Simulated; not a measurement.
# Hg2Se2, PBEsol: a self-consistent calculation at fixed positions

Program: an electronic-structure code (development build), plane waves with its own PAW datasets. The cell is strained, with displaced atoms. It was generated, and needn't be a real material.

## Input

Lengths are in Å, energies in eV and positions fractional. Keys for the starting density, mixing and convergence are left out.

```yaml
crystal:
  lattice:
    - [-3.030327, -0.00566, 3.026656]
    - [3.043946, -0.004923, 3.040275]
    - [0.000737, 6.050207, -0.010583]
  atoms:
    - { symbol: Hg, position: [0.938232, 0.046218, 0.022459] }
    - { symbol: Hg, position: [0.423935, 0.527878, 0.465831] }
    - { symbol: Se, position: [0.039303, 0.48245, 0.259598] }
    - { symbol: Se, position: [0.519736, 0.019677, 0.701055] }
kpoints:
  mp_grid: { grid: [4, 4, 3], shift: [0.5, 0.0, 0.5] }
magnetization:
  spin_polarized: false
scf:
  occupations: { method: fermi_dirac, width: 0.1367 }
  lower_state_search: "off"
hamiltonian:
  pseudopotentials: { kind: paw }
  xc: pbesol
basis:
  ecutwfc: 420
```

## Result

- Free energy: -38183.0482 eV per cell, -9545.7620 eV per atom (its zero depends on the PAW datasets)
- Energy extrapolated to zero smearing: -38183.0422 eV per cell
- Valence electrons: 72
- k-points at the start of the run: 24
- Spin: not polarised

Electrons near each atom are the smooth valence density's integral over a sphere (radii in Å: Hg 1.40, Se 1.40). The spheres may overlap, only waves up to 11 Å⁻¹ are summed, and the values aren't ionic charges.

| Atom | Electrons |
|---|---|
| Hg 1 | 18.60 |
| Hg 2 | 19.01 |
| Se 3 | 15.68 |
| Se 4 | 14.98 |

Long-wave Fourier components of the smooth valence density, as its integral over the cell times exp(-iG·r), in electrons:

| h k l | d, Å | Re | Im |
|---|---|---|---|
| 0 0 1 | 6.050 | -4.96 | -6.79 |
| 0 1 0 | 4.302 | -0.38 | -4.79 |
| 1 0 0 | 4.283 | 0.33 | -2.83 |
| 0 1 -1 | 3.510 | 23.8 | -29.9 |
| 0 1 1 | 3.502 | 23.8 | 18.3 |
| 1 0 -1 | 3.500 | 32.6 | 33.1 |
| 1 0 1 | 3.491 | 22.8 | -10.8 |
| 1 -1 0 | 3.037 | -1.46 | 19.4 |
| 1 1 0 | 3.033 | 3.07 | 9.17 |
| 0 0 2 | 3.025 | 3.68 | -3.25 |
| 1 1 -1 | 2.716 | 4.28 | 0.17 |
| 1 -1 -1 | 2.715 | -2.44 | 3.44 |
| 1 -1 1 | 2.714 | 9.66 | -3.26 |
| 1 1 1 | 2.708 | 4.12 | -6.33 |

This state isn't known to be the ground state.
